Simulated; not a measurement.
# La3Sc, a composed functional with spin-orbit coupling: a self-consistent calculation at fixed positions

Program: an electronic-structure code (development build), plane waves with its own PAW datasets. The cell is a crystal's, with a point defect. It was generated, and needn't be a real material.

## Input

Lengths are in Å, energies in eV and positions fractional. Keys for the starting density, mixing and convergence are left out.

```yaml
crystal:
  lattice:
    - [5.0527, -0.013029, 0.006048]
    - [-0.013029, 5.037675, -0.006434]
    - [0.006048, -0.006434, 5.018591]
  atoms:
    - { symbol: La, position: [0.495973, 0.495455, 0.99019] }
    - { symbol: La, position: [0.974335, 0.505451, 0.507361] }
    - { symbol: La, position: [0.491269, 0.993974, 0.482745] }
    - { symbol: Sc, position: [0.98927, 0.008307, 0.986527] }
kpoints:
  mp_grid: { grid: [2, 2, 2], shift: [0, 0, 0] }
magnetization:
  noncollinear: true
  spin_orbit: true
scf:
  occupations: { method: methfessel_paxton, width: 0.0112 }
hamiltonian:
  pseudopotentials: { kind: paw_fr }
  xc:
    exchange: pbe
    correlation: pbe
    exx: { coeff: 0.443, omega: 0.138 }
basis:
  ecutwfc: 420
```

## Result

The hybrid ran on the mesh above. Its free energy and density were then corrected to a 4×4×4 mesh, by adding the change that a PBE run showed between the two meshes.

- Free energy: -20889.2249 eV per cell, -5222.3062 eV per atom (its zero depends on the PAW datasets)
- Valence electrons: 44
- k-points at the start of the run: 8
- Spin: spinor wavefunctions, with every site's spin moment under 0.01 μB

Electrons near each atom are the smooth valence density's integral over a sphere (radii in Å: La 1.40, Sc 1.40). The spheres may overlap, only waves up to 11 Å⁻¹ are summed, and the values aren't ionic charges.

| Atom | Electrons |
|---|---|
| La 1 | 8.26 |
| La 2 | 8.26 |
| La 3 | 8.26 |
| Sc 4 | 9.23 |

Long-wave Fourier components of the smooth valence density, as its integral over the cell times exp(-iG·r), in electrons:

| h k l | d, Å | Re | Im |
|---|---|---|---|
| 1 0 0 | 5.053 | 1.12 | 1.23 |
| 0 1 0 | 5.038 | 1.24 | -0.15 |
| 0 0 1 | 5.019 | 1.23 | 0.74 |
| 1 -1 0 | 3.577 | 1.96 | -0.21 |
| 1 0 1 | 3.565 | 1.83 | 0.89 |
| 0 1 -1 | 3.560 | 1.89 | -0.37 |
| 1 1 0 | 3.558 | 2.01 | -0.65 |
| 1 0 -1 | 3.556 | 2.00 | -1.13 |
| 0 1 1 | 3.551 | 1.99 | -1.28 |
| 1 -1 1 | 2.917 | 16.8 | 2.44 |
| 1 -1 -1 | 2.908 | 16.8 | 0.51 |
| 1 1 -1 | 2.903 | 16.8 | 0.09 |
| 1 1 1 | 2.902 | 16.8 | 1.99 |
| 2 0 0 | 2.526 | 13.3 | 2.11 |

This state isn't known to be the ground state.
